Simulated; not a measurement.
# Zr4Au12, a composed functional: a self-consistent calculation at fixed positions

Program: an electronic-structure code (development build), plane waves with its own PAW datasets. The cell is a known structure type with other elements put in, at an estimated volume. It was generated, and needn't be a real material.

## Input

Lengths are in Å, energies in eV and positions fractional. Keys for the starting density, mixing and convergence are left out.

```yaml
crystal:
  lattice:
    - [2.964113, 5.133989, 0.0]
    - [-2.964113, 5.133989, 0.0]
    - [0.0, 0.0, 9.755375]
  atoms:
    - { symbol: Zr, position: [0.0, 0.0, 0.0] }
    - { symbol: Zr, position: [0.0, 0.0, 0.5] }
    - { symbol: Zr, position: [0.3333, 0.3334, 0.25] }
    - { symbol: Zr, position: [0.6666, 0.6667, 0.75] }
    - { symbol: Au, position: [0.833, 0.833, 0.25] }
    - { symbol: Au, position: [0.167, 0.666, 0.75] }
    - { symbol: Au, position: [0.334, 0.833, 0.25] }
    - { symbol: Au, position: [0.167, 0.167, 0.75] }
    - { symbol: Au, position: [0.833, 0.334, 0.25] }
    - { symbol: Au, position: [0.666, 0.167, 0.75] }
    - { symbol: Au, position: [0.5, 0.5, 0.0] }
    - { symbol: Au, position: [0.5, 0.0, 0.5] }
    - { symbol: Au, position: [0.0, 0.5, 0.0] }
    - { symbol: Au, position: [0.5, 0.5, 0.5] }
    - { symbol: Au, position: [0.5, 0.0, 0.0] }
    - { symbol: Au, position: [0.0, 0.5, 0.5] }
kpoints:
  mp_grid: { grid: [4, 4, 2], shift: [0.0, 0.0, 0.0] }
magnetization:
  spin_polarized: false
scf:
  occupations: { method: methfessel_paxton, width: 0.0936 }
  lower_state_search: "off"
hamiltonian:
  pseudopotentials: { kind: paw }
  xc: { exchange: { rpbe: 0.18, slater: 0.82 }, correlation: pbe }
basis:
  ecutwfc: 420
```

## Result

- Free energy: -170362.5619 eV per cell, -10647.6601 eV per atom (its zero depends on the PAW datasets)
- Energy extrapolated to zero smearing: -170362.5575 eV per cell
- Valence electrons: 276
- k-points at the start of the run: 14
- Spin: not polarised

Electrons near each atom are the smooth valence density's integral over a sphere (radii in Å: Zr 1.40, Au 1.40). The spheres may overlap, only waves up to 11 Å⁻¹ are summed, and the values aren't ionic charges.

| Atom | Electrons |
|---|---|
| Zr 1 | 9.86 |
| Zr 2 | 9.86 |
| Zr 3 | 9.85 |
| Zr 4 | 9.85 |
| Au 5 | 17.87 |
| Au 6 | 17.87 |
| Au 7 | 17.87 |
| Au 8 | 17.87 |
| Au 9 | 17.87 |
| Au 10 | 17.87 |
| Au 11 | 17.87 |
| Au 12 | 17.87 |
| Au 13 | 17.87 |
| Au 14 | 17.87 |
| Au 15 | 17.87 |
| Au 16 | 17.87 |

Long-wave Fourier components of the smooth valence density, as the integral over the cell of the density times exp(-iG·r), in electrons:

| h k l | d, Å | Re | Im |
|---|---|---|---|
| 0 1 0 | 5.134 | -7.05 | 0.00 |
| 1 0 0 | 5.134 | -7.05 | 0.00 |
| 1 1 0 | 5.134 | -7.05 | 0.00 |
| 0 0 2 | 4.878 | 0.03 | 0.00 |
| 0 1 1 | 4.543 | 11.9 | 0.00 |
| 0 1 -1 | 4.543 | -11.9 | 0.00 |
| 1 0 1 | 4.543 | 11.9 | 0.00 |
| 1 0 -1 | 4.543 | -11.9 | 0.00 |
| 1 1 1 | 4.543 | -11.9 | 0.00 |
| 1 1 -1 | 4.543 | 11.9 | 0.00 |
| 0 1 2 | 3.536 | -19.0 | 0.00 |
| 0 1 -2 | 3.536 | -19.0 | 0.00 |
| 1 0 2 | 3.536 | -19.0 | 0.00 |
| 1 0 -2 | 3.536 | -19.0 | 0.00 |

This state isn't known to be the ground state.
